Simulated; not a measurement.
# BaMoAs2O7, a composed functional: a self-consistent calculation at fixed positions

Program: an electronic-structure code (development build), plane waves with its own PAW datasets. The cell is a crystal's, with a point defect. It was generated, and needn't be a real material.

## Input

Lengths are in Å, energies in eV and positions fractional. Keys for the starting density, mixing and convergence are left out.

```yaml
crystal:
  lattice:
    - [4.200833, 2.724163, 0.03865]
    - [4.187664, -2.703667, 0.066126]
    - [0.565724, 0.04219, -7.917349]
  atoms:
    - { symbol: Ba, position: [0.00885, 0.993863, 0.010936] }
    - { symbol: Mo, position: [0.99377, 0.999844, 0.496161] }
    - { symbol: As, position: [0.623345, 0.637961, 0.71603] }
    - { symbol: As, position: [0.385548, 0.370707, 0.283538] }
    - { symbol: O, position: [0.291707, 0.770697, 0.688679] }
    - { symbol: O, position: [0.250689, 0.71292, 0.307435] }
    - { symbol: O, position: [0.715262, 0.230153, 0.317796] }
    - { symbol: O, position: [0.763817, 0.27686, 0.690569] }
    - { symbol: O, position: [0.768341, 0.760168, 0.565432] }
    - { symbol: O, position: [0.682332, 0.685209, 0.894627] }
    - { symbol: O, position: [0.325244, 0.306658, 0.108787] }
kpoints:
  mp_grid: { grid: [4, 4, 3], shift: [0.0, 0.5, 0.0] }
magnetization:
  spin_polarized: false
scf:
  occupations: { method: fermi_dirac }
  lower_state_search: "off"
hamiltonian:
  pseudopotentials: { kind: paw }
  xc: { exchange: r2scan, correlation: pbesol }
total_charge: -1
basis:
  ecutwfc: 500
```

## Result

- Free energy: -24668.0846 eV per cell, -2242.5531 eV per atom (its zero depends on the PAW datasets)
- Energy extrapolated to zero smearing: -24667.9365 eV per cell
- Valence electrons: 97
- k-points at the start of the run: 24
- Spin: not polarised

Electrons near each atom are the smooth valence density's integral over a sphere (radii in Å: Ba 1.40, Mo 1.40, As 1.40, O 0.95). The spheres may overlap, only waves up to 11 Å⁻¹ are summed, and the values aren't ionic charges.

| Atom | Electrons |
|---|---|
| Ba 1 | 7.33 |
| Mo 2 | 12.78 |
| As 3 | 18.91 |
| As 4 | 18.19 |
| O 5 | 6.08 |
| O 6 | 6.03 |
| O 7 | 6.11 |
| O 8 | 5.93 |
| O 9 | 6.02 |
| O 10 | 6.08 |
| O 11 | 6.08 |

Long-wave Fourier components of the smooth valence density, as its integral over the cell times exp(-iG·r), in electrons:

| h k l | d, Å | Re | Im |
|---|---|---|---|
| 0 0 1 | 7.923 | -15.3 | 1.33 |
| 1 0 0 | 4.563 | -7.59 | 5.81 |
| 0 1 0 | 4.546 | -4.25 | 5.62 |
| 1 1 0 | 4.187 | 22.4 | 0.97 |
| 1 0 1 | 4.026 | -28.1 | -4.99 |
| 0 1 1 | 3.983 | -29.2 | -4.01 |
| 0 0 2 | 3.962 | -15.0 | -3.70 |
| 0 1 -1 | 3.904 | 20.2 | -4.49 |
| 1 0 -1 | 3.887 | 19.2 | -5.94 |
| 1 1 1 | 3.795 | 19.4 | -4.82 |
| 1 1 -1 | 3.615 | -43.1 | 2.22 |
| 1 0 2 | 3.054 | 25.6 | 2.75 |
| 0 1 2 | 3.022 | 24.7 | 1.93 |
| 1 1 2 | 2.966 | -10.4 | 4.64 |

This state isn't known to be the ground state.
